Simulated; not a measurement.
# Na4Mg2Pb2, a composed functional: a self-consistent calculation at fixed positions

Program: an electronic-structure code (development build), plane waves with its own PAW datasets. The cell is strained, with displaced atoms. It was generated, and needn't be a real material.

## Input

Lengths are in Å, energies in eV and positions fractional. Keys for the starting density, mixing and convergence are left out.

```yaml
crystal:
  lattice:
    - [5.060317, 0.002269, 0.001886]
    - [-2.528193, 4.383643, -0.004543]
    - [0.003753, -0.008275, 10.069735]
  atoms:
    - { symbol: Na, position: [0.33102, 0.663797, 0.581116] }
    - { symbol: Na, position: [0.672249, 0.334582, 0.07707] }
    - { symbol: Na, position: [0.347275, 0.678298, 0.903901] }
    - { symbol: Na, position: [0.643432, 0.331624, 0.42456] }
    - { symbol: Mg, position: [0.000306, 0.990765, 0.24601] }
    - { symbol: Mg, position: [0.023052, 0.98388, 0.757143] }
    - { symbol: Pb, position: [0.316387, 0.63553, 0.239301] }
    - { symbol: Pb, position: [0.641924, 0.329698, 0.751505] }
kpoints:
  mp_grid: { grid: [4, 4, 2], shift: [0.5, 0.5, 0.0] }
magnetization:
  spin_polarized: false
scf:
  occupations: { method: fermi_dirac }
  lower_state_search: "off"
hamiltonian:
  pseudopotentials: { kind: paw }
  xc:
    exchange: { pbe: { weight: 1.0, kappa: 1.152, mu: 0.1173 } }
    correlation: { pbe: { weight: 1.0, beta: 0.0581 } }
basis:
  ecutwfc: 420
```

## Result

- Free energy: -33192.8122 eV per cell, -4149.1015 eV per atom (its zero depends on the PAW datasets)
- Energy extrapolated to zero smearing: -33192.7993 eV per cell
- Valence electrons: 84
- k-points at the start of the run: 16
- Spin: not polarised

Electrons near each atom are the smooth valence density's integral over a sphere (radii in Å: Na 1.40, Mg 1.40, Pb 1.40). The spheres may overlap, only waves up to 11 Å⁻¹ are summed, and the values aren't ionic charges.

| Atom | Electrons |
|---|---|
| Na 1 | 8.26 |
| Na 2 | 8.27 |
| Na 3 | 8.29 |
| Na 4 | 8.25 |
| Mg 5 | 8.86 |
| Mg 6 | 8.88 |
| Pb 7 | 12.16 |
| Pb 8 | 12.19 |

Long-wave Fourier components of the smooth valence density, as its integral over the cell times exp(-iG·r), in electrons:

| h k l | d, Å | Re | Im |
|---|---|---|---|
| 0 0 1 | 10.070 | 1.22 | 1.17 |
| 0 0 2 | 5.035 | -23.2 | -0.38 |
| 0 1 0 | 4.385 | -10.2 | 0.17 |
| 1 0 0 | 4.385 | -10.6 | -2.78 |
| 1 -1 0 | 4.381 | -6.41 | -2.94 |
| 0 1 -1 | 4.023 | -2.12 | -0.91 |
| 1 0 -1 | 4.020 | 3.98 | 3.42 |
| 1 0 1 | 4.020 | -2.21 | -2.05 |
| 1 -1 1 | 4.020 | 5.96 | 0.02 |
| 0 1 1 | 4.018 | 3.43 | 1.90 |
| 1 -1 -1 | 4.015 | -6.86 | 1.23 |
| 0 0 3 | 3.357 | -5.60 | -0.21 |
| 0 1 -2 | 3.309 | -12.3 | -2.94 |
| 1 -1 2 | 3.308 | -13.3 | 1.97 |

This state isn't known to be the ground state.
